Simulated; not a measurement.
# Rb2Cl6Pt, PBE: a self-consistent calculation at fixed positions

Program: an electronic-structure code (development build), plane waves with its own PAW datasets. The cell is disordered. It was generated, and needn't be a real material.

## Input

Lengths are in Å, energies in eV and positions fractional. Keys for the starting density, mixing and convergence are left out.

```yaml
crystal:
  lattice:
    - [7.340375, -0.741391, 0.334891]
    - [-0.389941, 4.913787, 2.013008]
    - [-0.572602, -3.980121, 6.154056]
  atoms:
    - { symbol: Rb, position: [0.004257, 0.451969, 0.908954] }
    - { symbol: Rb, position: [0.282923, 0.901013, 0.553973] }
    - { symbol: Cl, position: [0.534448, 0.148176, 0.186061] }
    - { symbol: Cl, position: [0.856271, 0.987131, 0.171995] }
    - { symbol: Cl, position: [0.715674, 0.243138, 0.531282] }
    - { symbol: Cl, position: [0.48962, 0.576875, 0.070067] }
    - { symbol: Cl, position: [0.82611, 0.714029, 0.440992] }
    - { symbol: Cl, position: [0.208799, 0.284108, 0.259836] }
    - { symbol: Pt, position: [0.682952, 0.860235, 0.812827] }
kpoints:
  mp_grid: { grid: [3, 4, 3], shift: [0.5, 0.0, 0.5] }
magnetization:
  spin_polarized: false
scf:
  occupations: { method: fermi_dirac }
  lower_state_search: "off"
hamiltonian:
  pseudopotentials: { kind: paw }
  xc: pbe
basis:
  ecutwfc: 420
```

## Result

- Free energy: -25536.2180 eV per cell, -2837.3576 eV per atom (its zero depends on the PAW datasets)
- Energy extrapolated to zero smearing: -25536.0866 eV per cell
- Valence electrons: 78
- k-points at the start of the run: 19
- Spin: not polarised

Electrons near each atom are the smooth valence density's integral over a sphere (radii in Å: Rb 1.40, Cl 1.28, Pt 1.40). The spheres may overlap, only waves up to 11 Å⁻¹ are summed, and the values aren't ionic charges.

| Atom | Electrons |
|---|---|
| Rb 1 | 7.44 |
| Rb 2 | 7.43 |
| Cl 3 | 5.99 |
| Cl 4 | 6.04 |
| Cl 5 | 6.06 |
| Cl 6 | 6.05 |
| Cl 7 | 6.03 |
| Cl 8 | 6.09 |
| Pt 9 | 16.48 |

Long-wave Fourier components of the smooth valence density, as its integral over the cell times exp(-iG·r), in electrons:

| h k l | d, Å | Re | Im |
|---|---|---|---|
| 1 0 0 | 7.303 | -6.09 | 18.9 |
| 0 0 1 | 7.234 | 4.21 | 0.40 |
| 0 1 0 | 5.182 | 10.3 | 6.33 |
| 1 0 -1 | 5.170 | 8.06 | 4.64 |
| 1 0 1 | 5.110 | -12.9 | 2.74 |
| 0 1 -1 | 4.618 | 9.28 | -2.20 |
| 1 -1 0 | 4.557 | 3.55 | 11.9 |
| 1 -1 1 | 4.143 | -1.67 | 9.50 |
| 1 1 0 | 3.959 | -15.5 | 5.37 |
| 0 1 1 | 3.898 | -18.6 | 3.90 |
| 1 1 -1 | 3.701 | -11.9 | 12.8 |
| 2 0 0 | 3.652 | -10.9 | -5.00 |
| 1 -1 -1 | 3.621 | 13.8 | 20.6 |
| 0 0 2 | 3.617 | -2.34 | 2.19 |

This state isn't known to be the ground state.
